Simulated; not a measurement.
# MoCs2F6, PBE +U: a self-consistent calculation at fixed positions

Program: an electronic-structure code (development build), plane waves with its own PAW datasets. The cell is a known structure type with other elements put in, at an estimated volume. It was generated, and needn't be a real material.

## Input

Lengths are in Å, energies in eV and positions fractional. Keys for the starting density, mixing and convergence are left out.

```yaml
crystal:
  lattice:
    - [0.0, 4.52951732, 4.52951732]
    - [4.52951732, 0.0, 4.52951732]
    - [4.52951732, 4.52951732, 0.0]
  atoms:
    - { symbol: Mo, position: [0.0, 0.0, 0.0], spin: 2.0 }
    - { symbol: Cs, position: [0.25, 0.25, 0.25] }
    - { symbol: Cs, position: [0.75, 0.75, 0.75] }
    - { symbol: F, position: [0.784520679, 0.215479321, 0.215479321] }
    - { symbol: F, position: [0.215479321, 0.784520679, 0.784520679] }
    - { symbol: F, position: [0.215479321, 0.784520679, 0.215479321] }
    - { symbol: F, position: [0.784520679, 0.215479321, 0.784520679] }
    - { symbol: F, position: [0.215479321, 0.215479321, 0.784520679] }
    - { symbol: F, position: [0.784520679, 0.784520679, 0.215479321] }
kpoints:
  mp_grid: { grid: [4, 4, 4], shift: [0.0, 0.0, 0.0] }
magnetization:
  spin_polarized: true
scf:
  occupations: { method: fermi_dirac }
hamiltonian:
  pseudopotentials: { kind: paw }
  xc: pbe
  hubbard:
    projectors: all-electron-ortho-atomic
    sites: [{ species: Mo, l: d, u_eff: 1.14 }]
basis:
  ecutwfc: 420
```

## Result

- Free energy: -21154.4939 eV per cell, -2350.4993 eV per atom (its zero depends on the PAW datasets)
- Energy extrapolated to zero smearing: -21154.4738 eV per cell
- Valence electrons: 74
- k-points at the start of the run: 36 (the crystal's symmetry wasn't imposed)
- Spin: collinear
- Total spin moment of the cell: about 2.0 μB

Electrons near each atom are the smooth valence density's integral over a sphere (radii in Å: Mo 1.40, Cs 1.40, F 0.96). The spheres may overlap, only waves up to 11 Å⁻¹ are summed, and the values aren't ionic charges. The spin moments are the program's own, from other spheres that don't overlap.

| Atom | Electrons | Spin moment, μB |
|---|---|---|
| Mo 1 | 13.29 | 1.06 |
| Cs 2 | 6.70 | 0.00 |
| Cs 3 | 6.70 | 0.00 |
| F 4 | 6.72 | 0.04 |
| F 5 | 6.72 | 0.04 |
| F 6 | 6.72 | 0.04 |
| F 7 | 6.72 | 0.04 |
| F 8 | 6.72 | 0.04 |
| F 9 | 6.72 | 0.04 |

Eigenvalues of the Hubbard occupation matrices (spin up; spin down):

- Mo 1 4d: 0.29 0.31 0.31 0.96 0.96; 0.19 0.19 0.21 0.28 0.28

Long-wave Fourier components of the smooth valence density, as its integral over the cell times exp(-iG·r), in electrons:

| h k l | d, Å | Re | Im |
|---|---|---|---|
| 0 0 1 | 5.230 | 19.3 | 0.00 |
| 0 1 0 | 5.230 | 19.3 | 0.00 |
| 1 0 0 | 5.230 | 19.3 | 0.00 |
| 1 1 1 | 5.230 | 19.3 | 0.00 |
| 0 1 1 | 4.529 | 13.5 | 0.00 |
| 1 0 1 | 4.529 | 13.5 | 0.00 |
| 1 1 0 | 4.529 | 13.5 | 0.00 |
| 1 2 1 | 3.203 | 5.63 | 0.00 |
| 2 1 1 | 3.203 | 5.51 | 0.00 |
| 0 1 -1 | 3.203 | 5.63 | 0.00 |
| 1 0 -1 | 3.203 | 5.51 | 0.00 |
| 1 1 2 | 3.203 | 5.51 | 0.00 |
| 1 -1 0 | 3.203 | 5.63 | 0.00 |
| 0 1 2 | 2.731 | 4.95 | 0.00 |

This state isn't known to be the ground state.
